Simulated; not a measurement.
# SnAs2S6K2, r2SCAN: a self-consistent calculation at fixed positions

Program: an electronic-structure code (development build), plane waves with its own PAW datasets. The cell is a slab in vacuum. It was generated, and needn't be a real material.

## Input

Lengths are in Å, energies in eV and positions fractional. Keys for the starting density, mixing and convergence are left out.

```yaml
crystal:
  lattice:
    - [6.74603, 0.0, 0.0]
    - [0.328188, -7.215627, 0.0]
    - [0.0, 0.0, 22.0158022]
  atoms:
    - { symbol: Sn, position: [0.442549, 0.032741, 0.61391368] }
    - { symbol: As, position: [0.447729, 0.146535, 0.43856172] }
    - { symbol: As, position: [0.964848, 0.974733, 0.51865124] }
    - { symbol: S, position: [0.193347, 0.247289, 0.41635977] }
    - { symbol: S, position: [0.698198, 0.223003, 0.38608632] }
    - { symbol: S, position: [0.518633, 0.275652, 0.52233437] }
    - { symbol: S, position: [0.25555, 0.790997, 0.55579806] }
    - { symbol: S, position: [0.717568, 0.790867, 0.58607875] }
    - { symbol: S, position: [0.904562, 0.760588, 0.43732797] }
    - { symbol: K, position: [0.465876, 0.645425, 0.43446292] }
    - { symbol: K, position: [0.925233, 0.37177, 0.52112777] }
kpoints:
  mp_grid: { grid: [3, 3, 1], shift: [0.0, 0.5, 0.0] }
magnetization:
  spin_polarized: false
scf:
  occupations: { method: gaussian, width: 0.0134 }
  lower_state_search: "off"
hamiltonian:
  pseudopotentials: { kind: paw }
  xc: r2scan
efield:
  axis: 3
  dipole_correction: true
basis:
  ecutwfc: 500
```

## Result

- Free energy: -24289.6869 eV per cell, -2208.1534 eV per atom (its zero depends on the PAW datasets)
- Energy extrapolated to zero smearing: -24289.6869 eV per cell
- Valence electrons: 98
- k-points at the start of the run: 5
- Spin: not polarised

Electrons near each atom are the smooth valence density's integral over a sphere (radii in Å: Sn 1.40, As 1.40, S 1.32, K 1.40). The spheres may overlap, only waves up to 11 Å⁻¹ are summed, and the values aren't ionic charges.

| Atom | Electrons |
|---|---|
| Sn 1 | 12.11 |
| As 2 | 14.89 |
| As 3 | 13.73 |
| S 4 | 5.65 |
| S 5 | 5.26 |
| S 6 | 5.45 |
| S 7 | 5.21 |
| S 8 | 5.14 |
| S 9 | 5.12 |
| K 10 | 7.81 |
| K 11 | 7.88 |

Long-wave Fourier components of the smooth valence density, as its integral over the cell times exp(-iG·r), in electrons:

| h k l | d, Å | Re | Im |
|---|---|---|---|
| 0 0 1 | 22.016 | -87.3 | -0.41 |
| 0 0 2 | 11.008 | 60.1 | 1.87 |
| 0 0 3 | 7.339 | -27.8 | -4.37 |
| 0 1 0 | 7.216 | 27.0 | -10.8 |
| 0 1 1 | 6.857 | -30.2 | 16.9 |
| 0 1 -1 | 6.857 | -15.8 | 1.48 |
| 1 0 0 | 6.739 | -13.5 | -0.27 |
| 1 0 1 | 6.444 | 9.88 | -0.01 |
| 1 0 -1 | 6.444 | 8.39 | 0.07 |
| 0 1 2 | 6.035 | 24.5 | -16.7 |
| 0 1 -2 | 6.035 | 1.66 | 6.05 |
| 1 0 2 | 5.747 | 1.85 | -1.77 |
| 1 0 -2 | 5.747 | 1.56 | 3.30 |
| 0 0 4 | 5.504 | 1.90 | 6.55 |

This state isn't known to be the ground state.
